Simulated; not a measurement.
# ONH3, r2SCAN: a self-consistent calculation at fixed positions

Program: an electronic-structure code (development build), plane waves with its own PAW datasets. The system is an isolated atom, molecule or cluster in a periodic box.

## Input

Lengths are in Å, energies in eV and positions fractional. Keys for the starting density, mixing and convergence are left out.

```yaml
crystal:
  lattice:
    - [8.626733, 0.0, 0.0]
    - [0.0, 8.481883, 0.0]
    - [0.0, 0.0, 9.225541]
  atoms:
    - { symbol: O, position: [0.560432275, 0.498663544, 0.429930202] }
    - { symbol: "N", position: [0.519761635, 0.50472253, 0.572222966] }
    - { symbol: H, position: [0.492188038, 0.416738313, 0.383145607] }
    - { symbol: H, position: [0.590259089, 0.583261687, 0.616854393] }
    - { symbol: H, position: [0.409740911, 0.545115893, 0.563429999] }
kpoints:
  mp_grid: { grid: [1, 1, 1], shift: [0.0, 0.0, 0.0] }
magnetization:
  spin_polarized: false
scf:
  occupations: { method: fermi_dirac }
  lower_state_search: "off"
hamiltonian:
  pseudopotentials: { kind: paw }
  xc: r2scan
basis:
  ecutwfc: 500
```

## Result

- Free energy: -999.0807 eV per cell, -199.8161 eV per atom (its zero depends on the PAW datasets)
- Energy extrapolated to zero smearing: -999.0807 eV per cell
- Valence electrons: 14
- k-points at the start of the run: 1
- Spin: not polarised

Electrons near each atom are the smooth valence density's integral over a sphere (radii in Å: O 0.95, N 1.02, H 0.66). The spheres may overlap, only waves up to 11 Å⁻¹ are summed, and the values aren't ionic charges.

| Atom | Electrons |
|---|---|
| O 1 | 6.01 |
| N 2 | 5.66 |
| H 3 | 0.96 |
| H 4 | 1.02 |
| H 5 | 0.99 |

Long-wave Fourier components of the smooth valence density, as its integral over the cell times exp(-iG·r), in electrons:

| h k l | d, Å | Re | Im |
|---|---|---|---|
| 0 0 1 | 9.226 | -11.8 | 0.00 |
| 1 0 0 | 8.627 | -12.6 | 2.85 |
| 0 1 0 | 8.482 | -13.0 | 0.29 |
| 1 0 1 | 6.301 | 11.2 | -2.44 |
| 1 0 -1 | 6.301 | 10.1 | -2.35 |
| 0 1 1 | 6.244 | 10.5 | -0.20 |
| 0 1 -1 | 6.244 | 11.5 | -0.32 |
| 1 1 0 | 6.048 | 11.7 | -2.89 |
| 1 -1 0 | 6.048 | 11.8 | -2.46 |
| 1 1 1 | 5.058 | -10.1 | 2.38 |
| 1 1 -1 | 5.058 | -9.82 | 2.54 |
| 1 -1 1 | 5.058 | -11.0 | 2.13 |
| 1 -1 -1 | 5.058 | -8.95 | 1.98 |
| 0 0 2 | 4.613 | 6.60 | 0.16 |

This state isn't known to be the ground state.
